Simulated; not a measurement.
# TiCs2F6Au, a composed functional: a self-consistent calculation at fixed positions

Program: an electronic-structure code (development build), plane waves with its own PAW datasets. The cell is a crystal's, with a point defect. It was generated, and needn't be a real material.

## Input

Lengths are in Å, energies in eV and positions fractional. Keys for the starting density, mixing and convergence are left out.

```yaml
crystal:
  lattice:
    - [6.617182, -0.086549, -0.074232]
    - [-3.383545, 5.685103, 0.150197]
    - [-0.059787, 0.105165, 5.259199]
  atoms:
    - { symbol: Ti, position: [0.003405, 0.999971, 0.007317] }
    - { symbol: Cs, position: [0.657343, 0.327255, 0.30978] }
    - { symbol: Cs, position: [0.342512, 0.675205, 0.693491] }
    - { symbol: F, position: [0.145183, 0.855449, 0.210922] }
    - { symbol: F, position: [0.160811, 0.286241, 0.225649] }
    - { symbol: F, position: [0.713863, 0.846537, 0.223332] }
    - { symbol: F, position: [0.861169, 0.146993, 0.78884] }
    - { symbol: F, position: [0.283935, 0.153434, 0.789474] }
    - { symbol: F, position: [0.853189, 0.708321, 0.797745] }
    - { symbol: Au, position: [0.980955, 0.029765, 0.500814] }
kpoints:
  mp_grid: { grid: [2, 2, 3], shift: [0, 0, 0] }
magnetization:
  spin_polarized: false
scf:
  occupations: { method: fermi_dirac, width: 0.0912 }
hamiltonian:
  pseudopotentials: { kind: paw }
  xc: { preset: r2scan0, exx: 0.063 }
basis:
  ecutwfc: 500
```

## Result

The hybrid ran on the mesh above. Its free energy and density were then corrected to a 3×3×4 mesh, by adding the change that an r2SCAN run showed between the two meshes.

- Free energy: -31903.9990 eV per cell, -3190.3999 eV per atom (its zero depends on the PAW datasets)
- Valence electrons: 91
- k-points at the start of the run: 8
- Spin: not polarised

Electrons near each atom are the smooth valence density's integral over a sphere (radii in Å: Ti 1.40, Cs 1.40, F 0.96, Au 1.40). The spheres may overlap, only waves up to 11 Å⁻¹ are summed, and the values aren't ionic charges.

| Atom | Electrons |
|---|---|
| Ti 1 | 11.66 |
| Cs 2 | 6.67 |
| Cs 3 | 6.67 |
| F 4 | 6.75 |
| F 5 | 6.79 |
| F 6 | 6.77 |
| F 7 | 6.78 |
| F 8 | 6.76 |
| F 9 | 6.73 |
| Au 10 | 18.17 |

Long-wave Fourier components of the smooth valence density, as its integral over the cell times exp(-iG·r), in electrons:

| h k l | d, Å | Re | Im |
|---|---|---|---|
| 1 -1 0 | 5.770 | 34.2 | 4.18 |
| 1 0 0 | 5.642 | 32.2 | 1.21 |
| 0 1 0 | 5.637 | 32.6 | -3.05 |
| 0 0 1 | 5.255 | -1.81 | -0.63 |
| 1 -1 -1 | 3.963 | 0.56 | -4.63 |
| 0 1 1 | 3.922 | -1.21 | 2.57 |
| 1 0 1 | 3.848 | -1.43 | -1.53 |
| 1 0 -1 | 3.843 | -0.49 | -2.07 |
| 1 -1 1 | 3.811 | -1.67 | -6.33 |
| 0 1 -1 | 3.770 | -1.97 | 3.66 |
| 2 -1 0 | 3.307 | 17.4 | 3.95 |
| 1 -2 0 | 3.304 | 16.6 | 6.87 |
| 1 1 0 | 3.232 | 17.0 | -1.14 |
| 2 -2 0 | 2.885 | 1.60 | 6.57 |

This state isn't known to be the ground state.
